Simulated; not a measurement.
# Li2S2H2, PBE: a self-consistent calculation at fixed positions

Program: an electronic-structure code (development build), plane waves with its own PAW datasets. The cell is disordered. It was generated, and needn't be a real material.

## Input

Lengths are in Å, energies in eV and positions fractional. Keys for the starting density, mixing and convergence are left out.

```yaml
crystal:
  lattice:
    - [4.57871, -0.501811, -0.033705]
    - [-0.9526, 4.859498, 0.570137]
    - [0.361912, -0.247704, 4.715908]
  atoms:
    - { symbol: Li, position: [0.964757, 0.117572, 0.342584] }
    - { symbol: Li, position: [0.562074, 0.511902, 0.481997] }
    - { symbol: S, position: [0.520587, 0.187057, 0.990031] }
    - { symbol: S, position: [0.255949, 0.628553, 0.995258] }
    - { symbol: H, position: [0.786116, 0.739604, 0.064527] }
    - { symbol: H, position: [0.828081, 0.85407, 0.758745] }
kpoints:
  mp_grid: { grid: [4, 4, 4], shift: [0.5, 0.0, 0.5] }
magnetization:
  spin_polarized: false
scf:
  occupations: { method: fermi_dirac }
  lower_state_search: "off"
hamiltonian:
  pseudopotentials: { kind: paw }
  xc: pbe
basis:
  ecutwfc: 420
```

## Result

- Free energy: -2243.6949 eV per cell, -373.9491 eV per atom (its zero depends on the PAW datasets)
- Energy extrapolated to zero smearing: -2243.6682 eV per cell
- Valence electrons: 20
- k-points at the start of the run: 32
- Spin: not polarised

Electrons near each atom are the smooth valence density's integral over a sphere (radii in Å: Li 1.40, S 1.32, H 0.66). The spheres may overlap, only waves up to 11 Å⁻¹ are summed, and the values aren't ionic charges.

| Atom | Electrons |
|---|---|
| Li 1 | 2.36 |
| Li 2 | 2.39 |
| S 3 | 5.02 |
| S 4 | 4.94 |
| H 5 | 0.47 |
| H 6 | 0.53 |

Long-wave Fourier components of the smooth valence density, as its integral over the cell times exp(-iG·r), in electrons:

| h k l | d, Å | Re | Im |
|---|---|---|---|
| 0 1 0 | 4.747 | -1.39 | -0.71 |
| 0 0 1 | 4.710 | 6.02 | -1.15 |
| 1 0 0 | 4.379 | -3.54 | -0.74 |
| 1 -1 0 | 3.849 | 0.22 | 0.35 |
| 0 1 1 | 3.474 | -1.18 | -0.02 |
| 1 0 1 | 3.367 | -2.15 | -4.19 |
| 0 1 -1 | 3.226 | 1.42 | 0.90 |
| 1 0 -1 | 3.068 | -1.89 | -1.46 |
| 1 -1 1 | 3.013 | -3.67 | -1.49 |
| 1 -1 -1 | 2.949 | -5.69 | -0.04 |
| 1 1 0 | 2.822 | 3.41 | 2.83 |
| 1 1 1 | 2.540 | -3.29 | 2.74 |
| 1 -2 0 | 2.414 | 1.09 | -0.12 |
| 0 2 0 | 2.373 | -0.01 | -4.14 |

This state isn't known to be the ground state.
